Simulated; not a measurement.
# Cd2P2S6, PBE: a self-consistent calculation at fixed positions

Program: an electronic-structure code (development build), plane waves with its own PAW datasets. The cell is strained, with displaced atoms. It was generated, and needn't be a real material.

## Input

Lengths are in Å, energies in eV and positions fractional. Keys for the starting density, mixing and convergence are left out.

```yaml
crystal:
  lattice:
    - [3.006389, 5.328927, -0.048387]
    - [-3.013522, 5.333045, -0.043855]
    - [-3.015875, 1.723462, 6.413971]
  atoms:
    - { symbol: Cd, position: [0.330758, 0.358705, 0.01071] }
    - { symbol: Cd, position: [0.667015, 0.672816, 0.025898] }
    - { symbol: P, position: [0.007913, 0.926196, 0.160513] }
    - { symbol: P, position: [0.963315, 0.083437, 0.847777] }
    - { symbol: S, position: [0.7915, 0.133995, 0.24592] }
    - { symbol: S, position: [0.084354, 0.504794, 0.250785] }
    - { symbol: S, position: [0.353383, 0.834889, 0.264758] }
    - { symbol: S, position: [0.300346, 0.871113, 0.736953] }
    - { symbol: S, position: [0.88379, 0.522791, 0.747748] }
    - { symbol: S, position: [0.618391, 0.167644, 0.757152] }
kpoints:
  mp_grid: { grid: [4, 4, 3], shift: [0.5, 0.0, 0.5] }
magnetization:
  spin_polarized: false
scf:
  occupations: { method: fermi_dirac }
  lower_state_search: "off"
hamiltonian:
  pseudopotentials: { kind: paw }
  xc: pbe
basis:
  ecutwfc: 420
```

## Result

- Free energy: -23431.8614 eV per cell, -2343.1861 eV per atom (its zero depends on the PAW datasets)
- Energy extrapolated to zero smearing: -23431.8613 eV per cell
- Valence electrons: 86
- k-points at the start of the run: 24
- Spin: not polarised

Electrons near each atom are the smooth valence density's integral over a sphere (radii in Å: Cd 1.40, P 1.39, S 1.32). The spheres may overlap, only waves up to 11 Å⁻¹ are summed, and the values aren't ionic charges.

| Atom | Electrons |
|---|---|
| Cd 1 | 18.71 |
| Cd 2 | 18.86 |
| P 3 | 6.62 |
| P 4 | 5.47 |
| S 5 | 6.06 |
| S 6 | 5.44 |
| S 7 | 5.57 |
| S 8 | 5.33 |
| S 9 | 5.27 |
| S 10 | 5.56 |

Long-wave Fourier components of the smooth valence density, as its integral over the cell times exp(-iG·r), in electrons:

| h k l | d, Å | Re | Im |
|---|---|---|---|
| 0 0 1 | 6.426 | 39.4 | -4.20 |
| 1 1 0 | 5.161 | -7.82 | -0.07 |
| 0 1 1 | 5.052 | -10.5 | 2.47 |
| 1 0 0 | 5.043 | -9.13 | 0.69 |
| 1 1 1 | 4.631 | -9.00 | 2.04 |
| 1 0 -1 | 4.622 | -10.0 | 2.73 |
| 0 1 0 | 4.621 | -11.2 | 2.31 |
| 1 1 -1 | 3.606 | -13.0 | 2.46 |
| 0 1 2 | 3.536 | -13.9 | 4.02 |
| 1 0 1 | 3.530 | -13.5 | -0.46 |
| 0 0 2 | 3.213 | 8.52 | -6.23 |
| 1 0 -2 | 3.120 | -16.9 | -3.48 |
| 0 1 -1 | 3.117 | -16.4 | -0.70 |
| 1 1 2 | 3.099 | -15.1 | 5.55 |

This state isn't known to be the ground state.
